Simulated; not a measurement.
# Ba3Tm4O9, r2SCAN: a self-consistent calculation at fixed positions

Program: an electronic-structure code (development build), plane waves with its own PAW datasets. The cell is a known structure type with other elements put in, at an estimated volume. It was generated, and needn't be a real material.

## Input

Lengths are in Å, energies in eV and positions fractional. Keys for the starting density, mixing and convergence are left out.

```yaml
crystal:
  lattice:
    - [5.978904, 0.0, 0.0]
    - [-2.989452, 5.177883, 0.0]
    - [-2.989452, 1.725961, 8.22095]
  atoms:
    - { symbol: Ba, position: [0.0, 0.0, 0.0] }
    - { symbol: Ba, position: [0.1626, 0.8374, 0.4878] }
    - { symbol: Ba, position: [0.5725, 0.4275, 0.7175] }
    - { symbol: Tm, position: [0.4244, 0.5756, 0.2732] }
    - { symbol: Tm, position: [0.8622, 0.1378, 0.5866] }
    - { symbol: Tm, position: [0.737, 0.263, 0.211] }
    - { symbol: Tm, position: [0.2974, 0.7026, 0.8922] }
    - { symbol: O, position: [0.156, 0.419, 0.738] }
    - { symbol: O, position: [0.581, 0.999, 0.738] }
    - { symbol: O, position: [0.001, 0.844, 0.738] }
    - { symbol: O, position: [0.115, 0.271, 0.408] }
    - { symbol: O, position: [0.729, 0.436, 0.408] }
    - { symbol: O, position: [0.564, 0.885, 0.408] }
    - { symbol: O, position: [0.052, 0.411, 0.09] }
    - { symbol: O, position: [0.589, 0.551, 0.09] }
    - { symbol: O, position: [0.449, 0.948, 0.09] }
kpoints:
  mp_grid: { grid: [4, 4, 3], shift: [0.0, 0.0, 0.5] }
magnetization:
  spin_polarized: false
scf:
  occupations: { method: fermi_dirac }
  lower_state_search: standard
hamiltonian:
  pseudopotentials: { kind: paw }
  xc: r2scan
basis:
  ecutwfc: 500
```

## Result

- Free energy: -74724.7269 eV per cell, -4670.2954 eV per atom (its zero depends on the PAW datasets)
- Energy extrapolated to zero smearing: -74724.0930 eV per cell
- Valence electrons: 176
- k-points at the start of the run: 26
- Spin: not polarised

Electrons near each atom are the smooth valence density's integral over a sphere (radii in Å: Ba 1.40, Tm 1.40, O 0.95). The spheres may overlap, only waves up to 11 Å⁻¹ are summed, and the values aren't ionic charges.

| Atom | Electrons |
|---|---|
| Ba 1 | 7.39 |
| Ba 2 | 7.44 |
| Ba 3 | 7.44 |
| Tm 4 | 21.15 |
| Tm 5 | 21.25 |
| Tm 6 | 21.17 |
| Tm 7 | 21.11 |
| O 8 | 5.74 |
| O 9 | 5.74 |
| O 10 | 5.74 |
| O 11 | 5.72 |
| O 12 | 5.72 |
| O 13 | 5.72 |
| O 14 | 5.73 |
| O 15 | 5.73 |
| O 16 | 5.73 |

Long-wave Fourier components of the smooth valence density, as the integral over the cell of the density times exp(-iG·r), in electrons:

| h k l | d, Å | Re | Im |
|---|---|---|---|
| 0 0 1 | 8.221 | -2.48 | -11.4 |
| 0 1 0 | 5.067 | -10.6 | -5.53 |
| 1 0 0 | 5.067 | -10.6 | 5.53 |
| 1 -1 -1 | 5.067 | -10.6 | -5.53 |
| 0 1 1 | 4.774 | -26.2 | 42.7 |
| 1 0 -1 | 4.774 | -26.2 | -42.7 |
| 1 -1 0 | 4.774 | -26.2 | 42.7 |
| 0 0 2 | 4.111 | -17.8 | -5.25 |
| 0 1 -1 | 3.965 | 2.60 | -3.02 |
| 1 0 1 | 3.965 | 2.61 | 3.02 |
| 1 -1 -2 | 3.965 | 2.60 | -3.02 |
| 0 1 2 | 3.571 | -10.4 | -6.76 |
| 1 0 -2 | 3.571 | -10.4 | 6.77 |
| 1 -1 1 | 3.571 | -10.4 | -6.76 |

This state isn't known to be the ground state. Spin polarisation was switched off, and a magnetic state may lie much lower.
